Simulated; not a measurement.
# Nb4Pt4Si4, a composed functional: a self-consistent calculation at fixed positions

Program: an electronic-structure code (development build), plane waves with its own PAW datasets. The cell is a slab in vacuum. It was generated, and needn't be a real material.

## Input

Lengths are in Å, energies in eV and positions fractional. Keys for the starting density, mixing and convergence are left out.

```yaml
crystal:
  lattice:
    - [3.795969, 0.0, 0.0]
    - [-0.15098, -6.524593, 0.0]
    - [0.0, 0.0, 22.97989476]
  atoms:
    - { symbol: Nb, position: [0.209291, 0.062631, 0.63011145] }
    - { symbol: Nb, position: [0.74674, 0.522192, 0.48153782] }
    - { symbol: Nb, position: [0.270106, 0.538206, 0.36988855] }
    - { symbol: Nb, position: [0.69167, 0.013194, 0.54329797] }
    - { symbol: Pt, position: [0.281905, 0.186945, 0.44096081] }
    - { symbol: Pt, position: [0.664966, 0.346493, 0.60212304] }
    - { symbol: Pt, position: [0.180975, 0.680405, 0.56366087] }
    - { symbol: Pt, position: [0.682601, 0.841716, 0.40260968] }
    - { symbol: Si, position: [0.209211, 0.746389, 0.4727144] }
    - { symbol: Si, position: [0.69484, 0.769833, 0.62869073] }
    - { symbol: Si, position: [0.223599, 0.318109, 0.52056796] }
    - { symbol: Si, position: [0.839825, 0.222721, 0.38681937] }
kpoints:
  mp_grid: { grid: [5, 3, 1], shift: [0.5, 0.5, 0.0] }
magnetization:
  spin_polarized: false
scf:
  occupations: { method: cold, width: 0.0391 }
  lower_state_search: "off"
hamiltonian:
  pseudopotentials: { kind: paw }
  xc: { exchange: pbe, correlation: pbe }
efield:
  axis: 3
  dipole_correction: true
basis:
  ecutwfc: 420
```

## Result

- Free energy: -70842.0433 eV per cell, -5903.5036 eV per atom (its zero depends on the PAW datasets)
- Energy extrapolated to zero smearing: -70842.0433 eV per cell
- Valence electrons: 140
- k-points at the start of the run: 8
- Spin: not polarised

Electrons near each atom are the smooth valence density's integral over a sphere (radii in Å: Nb 1.40, Pt 1.40, Si 1.40). The spheres may overlap, only waves up to 11 Å⁻¹ are summed, and the values aren't ionic charges.

| Atom | Electrons |
|---|---|
| Nb 1 | 11.35 |
| Nb 2 | 11.79 |
| Nb 3 | 11.16 |
| Nb 4 | 11.50 |
| Pt 5 | 17.62 |
| Pt 6 | 17.10 |
| Pt 7 | 17.44 |
| Pt 8 | 17.05 |
| Si 9 | 4.40 |
| Si 10 | 3.53 |
| Si 11 | 4.60 |
| Si 12 | 3.96 |

Long-wave Fourier components of the smooth valence density, as the integral over the cell of the density times exp(-iG·r), in electrons:

| h k l | d, Å | Re | Im |
|---|---|---|---|
| 0 0 1 | 22.980 | -118 | 2.99 |
| 0 0 2 | 11.490 | 64.0 | -4.33 |
| 0 0 3 | 7.660 | -5.90 | 3.61 |
| 0 1 0 | 6.525 | -1.87 | -0.66 |
| 0 1 1 | 6.277 | 8.62 | 4.05 |
| 0 1 -1 | 6.277 | -4.75 | -3.39 |
| 0 0 4 | 5.745 | -31.7 | -1.76 |
| 0 1 2 | 5.674 | -10.3 | -1.90 |
| 0 1 -2 | 5.674 | 6.00 | 2.82 |
| 0 1 3 | 4.967 | 4.82 | -5.29 |
| 0 1 -3 | 4.967 | 0.49 | 2.97 |
| 0 0 5 | 4.596 | 40.2 | 0.05 |
| 0 1 4 | 4.312 | 5.57 | 11.6 |
| 0 1 -4 | 4.312 | -12.7 | -9.24 |

This state isn't known to be the ground state.
